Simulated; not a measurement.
# HgPb2K4, r2SCAN: a self-consistent calculation at fixed positions

Program: an electronic-structure code (development build), plane waves with its own PAW datasets. The cell is a known structure type with other elements put in, at an estimated volume. It was generated, and needn't be a real material.

## Input

Lengths are in Å, energies in eV and positions fractional. Keys for the starting density, mixing and convergence are left out.

```yaml
crystal:
  lattice:
    - [0.0, 6.283745, 0.0]
    - [6.283745, 0.0, 0.0]
    - [3.141873, 3.141873, -6.283248]
  atoms:
    - { symbol: Hg, position: [0.0, 0.0, 0.0] }
    - { symbol: Pb, position: [0.5, 0.5, 0.0] }
    - { symbol: K, position: [0.37, 0.39, 0.74] }
    - { symbol: K, position: [0.61, 0.11, 0.26] }
    - { symbol: K, position: [0.89, 0.87, 0.74] }
    - { symbol: K, position: [0.13, 0.63, 0.26] }
    - { symbol: Pb, position: [0.75, 0.25, 0.5] }
kpoints:
  mp_grid: { grid: [3, 3, 3], shift: [0.0, 0.0, 0.0] }
magnetization:
  spin_polarized: false
scf:
  occupations: { method: fermi_dirac, width: 0.0116 }
  lower_state_search: "off"
hamiltonian:
  pseudopotentials: { kind: paw }
  xc: r2scan
basis:
  ecutwfc: 500
```

## Result

- Free energy: -43832.2983 eV per cell, -6261.7569 eV per atom (its zero depends on the PAW datasets)
- Energy extrapolated to zero smearing: -43832.2966 eV per cell
- Valence electrons: 84
- k-points at the start of the run: 6
- Spin: not polarised

Electrons near each atom are the smooth valence density's integral over a sphere (radii in Å: Hg 1.40, Pb 1.40, K 1.40). The spheres may overlap, only waves up to 11 Å⁻¹ are summed, and the values aren't ionic charges.

| Atom | Electrons |
|---|---|
| Hg 1 | 18.70 |
| Pb 2 | 12.17 |
| K 3 | 8.04 |
| K 4 | 8.04 |
| K 5 | 8.04 |
| K 6 | 8.04 |
| Pb 7 | 12.17 |

Long-wave Fourier components of the smooth valence density, as its integral over the cell times exp(-iG·r), in electrons:

| h k l | d, Å | Re | Im |
|---|---|---|---|
| 0 0 1 | 6.283 | 16.0 | 0.00 |
| 0 1 1 | 5.620 | 5.75 | 10.4 |
| 0 1 0 | 5.620 | 5.75 | -10.4 |
| 1 0 0 | 5.620 | 5.75 | 10.4 |
| 1 0 1 | 5.620 | 5.75 | -10.4 |
| 1 -1 0 | 4.443 | 16.0 | 0.00 |
| 1 1 1 | 4.443 | 16.0 | 0.00 |
| 1 1 2 | 3.628 | 32.1 | -22.9 |
| 1 -1 1 | 3.628 | 32.1 | 22.9 |
| 1 -1 -1 | 3.628 | 32.1 | -22.9 |
| 1 1 0 | 3.628 | 32.1 | 22.9 |
| 0 1 2 | 3.485 | 5.42 | -9.56 |
| 1 0 2 | 3.485 | 5.42 | 9.56 |
| 0 1 -1 | 3.485 | 5.42 | 9.56 |

This state isn't known to be the ground state.
